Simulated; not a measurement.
# LuCr8Fe4, r2SCAN: a self-consistent calculation at fixed positions

Program: an electronic-structure code (development build), plane waves with its own PAW datasets. The cell is a known structure type with other elements put in, at an estimated volume. It was generated, and needn't be a real material.

## Input

Lengths are in Å, energies in eV and positions fractional. Keys for the starting density, mixing and convergence are left out.

```yaml
crystal:
  lattice:
    - [0.0, 0.0, 4.90586704]
    - [4.24323821, -4.24323821, 2.45293352]
    - [4.24323821, 4.24323821, -2.45293352]
  atoms:
    - { symbol: Lu, position: [0.0, 0.0, 0.0] }
    - { symbol: Cr, position: [0.5, 0.7807, 0.7807] }
    - { symbol: Cr, position: [0.2807, 0.2193, 0.7807] }
    - { symbol: Cr, position: [0.5, 0.2193, 0.2193] }
    - { symbol: Cr, position: [0.7193, 0.7807, 0.2193] }
    - { symbol: Cr, position: [0.0, 0.34049, 0.34049] }
    - { symbol: Cr, position: [0.34049, 0.65951, 0.34049] }
    - { symbol: Cr, position: [0.0, 0.65951, 0.65951] }
    - { symbol: Cr, position: [0.65951, 0.34049, 0.65951] }
    - { symbol: Fe, position: [0.5, 0.0, 0.5] }
    - { symbol: Fe, position: [0.5, 0.5, 0.0] }
    - { symbol: Fe, position: [0.0, 0.0, 0.5] }
    - { symbol: Fe, position: [0.0, 0.5, 0.0] }
kpoints:
  mp_grid: { grid: [4, 3, 3], shift: [0.5, 0.0, 0.0] }
magnetization:
  spin_polarized: false
scf:
  occupations: { method: methfessel_paxton, width: 0.0148 }
  lower_state_search: "off"
hamiltonian:
  pseudopotentials: { kind: paw }
  xc: r2scan
basis:
  ecutwfc: 500
```

## Result

- Free energy: -59740.6251 eV per cell, -4595.4327 eV per atom (its zero depends on the PAW datasets)
- Energy extrapolated to zero smearing: -59740.6248 eV per cell
- Valence electrons: 201
- k-points at the start of the run: 12
- Spin: not polarised

Electrons near each atom are the smooth valence density's integral over a sphere (radii in Å: Lu 1.40, Cr 1.40, Fe 1.40). The spheres may overlap, only waves up to 11 Å⁻¹ are summed, and the values aren't ionic charges.

| Atom | Electrons |
|---|---|
| Lu 1 | 22.96 |
| Cr 2 | 13.64 |
| Cr 3 | 13.64 |
| Cr 4 | 13.64 |
| Cr 5 | 13.64 |
| Cr 6 | 13.43 |
| Cr 7 | 13.43 |
| Cr 8 | 13.43 |
| Cr 9 | 13.43 |
| Fe 10 | 16.19 |
| Fe 11 | 16.19 |
| Fe 12 | 16.19 |
| Fe 13 | 16.19 |

Long-wave Fourier components of the smooth valence density, as its integral over the cell times exp(-iG·r), in electrons:

| h k l | d, Å | Re | Im |
|---|---|---|---|
| 0 0 1 | 6.001 | 5.00 | 0.00 |
| 0 1 0 | 6.001 | 5.00 | 0.00 |
| 1 0 0 | 4.247 | 3.80 | 0.00 |
| 1 0 -1 | 4.247 | 3.80 | 0.00 |
| 1 1 0 | 4.247 | 3.80 | 0.00 |
| 1 1 -1 | 4.247 | 3.79 | 0.00 |
| 0 1 1 | 4.243 | -18.6 | 0.00 |
| 0 1 -1 | 4.243 | -18.6 | 0.00 |
| 1 0 1 | 3.002 | 13.0 | 0.00 |
| 1 0 -2 | 3.002 | 13.0 | 0.00 |
| 1 1 1 | 3.002 | 13.0 | 0.00 |
| 1 1 -2 | 3.002 | 13.0 | 0.00 |
| 1 2 0 | 3.002 | 13.0 | 0.00 |
| 1 2 -1 | 3.002 | 13.0 | 0.00 |

This state isn't known to be the ground state.
